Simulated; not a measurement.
# I2O2Br2, a composed functional: a self-consistent calculation at fixed positions

Program: an electronic-structure code (development build), plane waves with its own PAW datasets. The cell is strained, with displaced atoms. It was generated, and needn't be a real material.

## Input

Lengths are in Å, energies in eV and positions fractional. Keys for the starting density, mixing and convergence are left out.

```yaml
crystal:
  lattice:
    - [4.293131, -0.001746, 0.111813]
    - [-0.001557, 3.584206, 0.086584]
    - [0.238842, 0.207384, 8.690847]
  atoms:
    - { symbol: I, position: [0.958391, 0.507079, 0.104986] }
    - { symbol: I, position: [0.578076, 0.075785, 0.885831] }
    - { symbol: O, position: [0.996219, 0.974764, 0.993171] }
    - { symbol: O, position: [0.495814, 0.46023, 0.00318] }
    - { symbol: Br, position: [0.056055, 0.994613, 0.328167] }
    - { symbol: Br, position: [0.602031, 0.433654, 0.667923] }
kpoints:
  mp_grid: { grid: [3, 3, 1], shift: [0, 0, 0] }
magnetization:
  spin_polarized: false
scf:
  occupations: { method: fermi_dirac }
hamiltonian:
  pseudopotentials: { kind: paw }
  xc:
    exchange: hjs_pbesol
    correlation: pbesol
    exx: { coeff: 0.308, omega: 0.153 }
basis:
  ecutwfc: 420
```

## Result

The hybrid ran on the mesh above. Its free energy and density were then corrected to a 4×5×2 mesh, by adding the change that a PBEsol run showed between the two meshes.

- Free energy: -21553.3394 eV per cell, -3592.2232 eV per atom (its zero depends on the PAW datasets)
- Valence electrons: 60
- k-points at the start of the run: 5
- Spin: not polarised

Electrons near each atom are the smooth valence density's integral over a sphere (radii in Å: I 1.40, O 0.95, Br 1.40). The spheres may overlap, only waves up to 11 Å⁻¹ are summed, and the values aren't ionic charges.

| Atom | Electrons |
|---|---|
| I 1 | 15.41 |
| I 2 | 15.84 |
| O 3 | 5.85 |
| O 4 | 5.88 |
| Br 5 | 6.15 |
| Br 6 | 6.33 |

Long-wave Fourier components of the smooth valence density, as its integral over the cell times exp(-iG·r), in electrons:

| h k l | d, Å | Re | Im |
|---|---|---|---|
| 0 0 1 | 8.674 | 29.6 | 0.66 |
| 0 0 2 | 4.337 | 10.3 | 0.53 |
| 1 0 0 | 4.288 | 1.82 | 10.2 |
| 1 0 1 | 3.929 | -4.18 | -14.0 |
| 1 0 -1 | 3.765 | 5.99 | 25.4 |
| 0 1 0 | 3.581 | -0.83 | -6.52 |
| 0 1 1 | 3.368 | 3.45 | 4.54 |
| 0 1 -1 | 3.255 | -6.03 | -10.7 |
| 1 0 2 | 3.135 | 1.15 | -12.9 |
| 1 0 -2 | 2.971 | 0.91 | 14.0 |
| 0 0 3 | 2.891 | 4.67 | -0.19 |
| 0 1 2 | 2.829 | 2.20 | 22.0 |
| 1 -1 0 | 2.752 | -6.42 | -7.12 |
| 1 1 0 | 2.745 | -1.56 | 6.18 |

This state isn't known to be the ground state.
